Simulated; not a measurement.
# NOCPb2, r2SCAN: a self-consistent calculation at fixed positions

Program: an electronic-structure code (development build), plane waves with its own PAW datasets. The system is an isolated atom, molecule or cluster in a periodic box.

## Input

Lengths are in Å, energies in eV and positions fractional. Keys for the starting density, mixing and convergence are left out.

```yaml
crystal:
  lattice:
    - [9.145383, 0.0, 0.0]
    - [0.0, 10.331681, 0.0]
    - [0.0, 0.0, 10.357984]
  atoms:
    - { symbol: "N", position: [0.460943753, 0.467809049, 0.465295996] }
    - { symbol: O, position: [0.616688938, 0.339298768, 0.338437153] }
    - { symbol: C, position: [0.538366263, 0.396026809, 0.404010254] }
    - { symbol: Pb, position: [0.405004815, 0.463671397, 0.661562847] }
    - { symbol: Pb, position: [0.383311062, 0.660701232, 0.424917285] }
kpoints:
  mp_grid: { grid: [1, 1, 1], shift: [0.0, 0.0, 0.0] }
magnetization:
  spin_polarized: false
scf:
  occupations: { method: fermi_dirac }
  lower_state_search: "off"
hamiltonian:
  pseudopotentials: { kind: paw }
  xc: r2scan
basis:
  ecutwfc: 500
```

## Result

- Free energy: -25041.9998 eV per cell, -5008.4000 eV per atom (its zero depends on the PAW datasets)
- Energy extrapolated to zero smearing: -25041.9285 eV per cell
- Valence electrons: 43
- k-points at the start of the run: 1
- Spin: not polarised

Electrons near each atom are the smooth valence density's integral over a sphere (radii in Å: N 1.02, O 0.95, C 1.06, Pb 1.40). The spheres may overlap, only waves up to 11 Å⁻¹ are summed, and the values aren't ionic charges.

| Atom | Electrons |
|---|---|
| N 1 | 5.54 |
| O 2 | 6.05 |
| C 3 | 5.78 |
| Pb 4 | 12.03 |
| Pb 5 | 11.99 |

Long-wave Fourier components of the smooth valence density, as its integral over the cell times exp(-iG·r), in electrons:

| h k l | d, Å | Re | Im |
|---|---|---|---|
| 0 0 1 | 10.358 | -29.5 | -2.92 |
| 0 1 0 | 10.332 | -30.6 | -0.03 |
| 1 0 0 | 9.145 | -32.8 | -12.2 |
| 0 1 1 | 7.315 | 22.0 | -4.69 |
| 0 1 -1 | 7.315 | 19.2 | -0.60 |
| 1 0 1 | 6.856 | 28.3 | 11.3 |
| 1 0 -1 | 6.856 | 17.0 | 7.27 |
| 1 1 0 | 6.848 | 32.8 | 10.6 |
| 1 -1 0 | 6.848 | 14.9 | 8.31 |
| 1 1 1 | 5.712 | -29.3 | -11.0 |
| 1 1 -1 | 5.712 | -17.0 | 0.00 |
| 1 -1 1 | 5.712 | -13.8 | 1.04 |
| 1 -1 -1 | 5.712 | -4.95 | -16.1 |
| 0 0 2 | 5.179 | 4.11 | 8.46 |

This state isn't known to be the ground state.
